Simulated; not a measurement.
# SrHIrFe, r2SCAN: a self-consistent calculation at fixed positions

Program: an electronic-structure code (development build), plane waves with its own PAW datasets. The cell is a known structure type with other elements put in, at an estimated volume. It was generated, and needn't be a real material.

## Input

Lengths are in Å, energies in eV and positions fractional. Keys for the starting density, mixing and convergence are left out.

```yaml
crystal:
  lattice:
    - [4.06017421, 0.0, 0.0]
    - [-2.03008761, 3.51621778, 0.0]
    - [0.0, 0.0, 4.77852588]
  atoms:
    - { symbol: Sr, position: [0.0, 0.0, 0.0] }
    - { symbol: H, position: [0.6667, 0.3333, 0.9056] }
    - { symbol: Ir, position: [0.3333, 0.6667, 0.4402], spin: 1.0 }
    - { symbol: Fe, position: [0.6667, 0.3333, 0.5585], spin: -4.0 }
kpoints:
  mp_grid: { grid: [5, 5, 4], shift: [0.0, 0.0, 0.0] }
magnetization:
  spin_polarized: true
scf:
  occupations: { method: fermi_dirac }
hamiltonian:
  pseudopotentials: { kind: paw }
  xc: r2scan
basis:
  ecutwfc: 500
```

## Result

- Free energy: -20005.5234 eV per cell, -5001.3809 eV per atom (its zero depends on the PAW datasets)
- Energy extrapolated to zero smearing: -20005.4870 eV per cell
- Valence electrons: 44
- k-points at the start of the run: 33
- Spin: collinear
- Total spin moment of the cell: about -3.8 μB

Electrons near each atom are the smooth valence density's integral over a sphere (radii in Å: Sr 1.40, H 0.66, Ir 1.40, Fe 1.40). The spheres may overlap, only waves up to 11 Å⁻¹ are summed, and the values aren't ionic charges. The spin moments are the program's own, from other spheres that don't overlap.

| Atom | Electrons | Spin moment, μB |
|---|---|---|
| Sr 1 | 8.11 | -0.01 |
| H 2 | 0.72 | 0.00 |
| Ir 3 | 16.08 | -0.60 |
| Fe 4 | 15.82 | -2.60 |

Long-wave Fourier components of the smooth valence density, as its integral over the cell times exp(-iG·r), in electrons:

| h k l | d, Å | Re | Im |
|---|---|---|---|
| 0 0 1 | 4.779 | -17.9 | 0.41 |
| 1 0 0 | 3.516 | -6.79 | 1.42 |
| 0 1 0 | 3.516 | -6.79 | -1.42 |
| 1 -1 0 | 3.516 | -6.80 | -1.42 |
| 1 0 1 | 2.832 | 6.76 | -1.21 |
| 1 0 -1 | 2.832 | 20.2 | -0.29 |
| 0 1 1 | 2.832 | 20.2 | 0.29 |
| 0 1 -1 | 2.832 | 6.76 | 1.21 |
| 1 -1 1 | 2.832 | 20.2 | 0.29 |
| 1 -1 -1 | 2.832 | 6.77 | 1.21 |
| 0 0 2 | 2.389 | 16.4 | -0.78 |
| 1 1 0 | 2.030 | 17.3 | 0.00 |
| 1 -2 0 | 2.030 | 17.3 | 0.00 |
| 2 -1 0 | 2.030 | 17.3 | 0.00 |

This state isn't known to be the ground state.
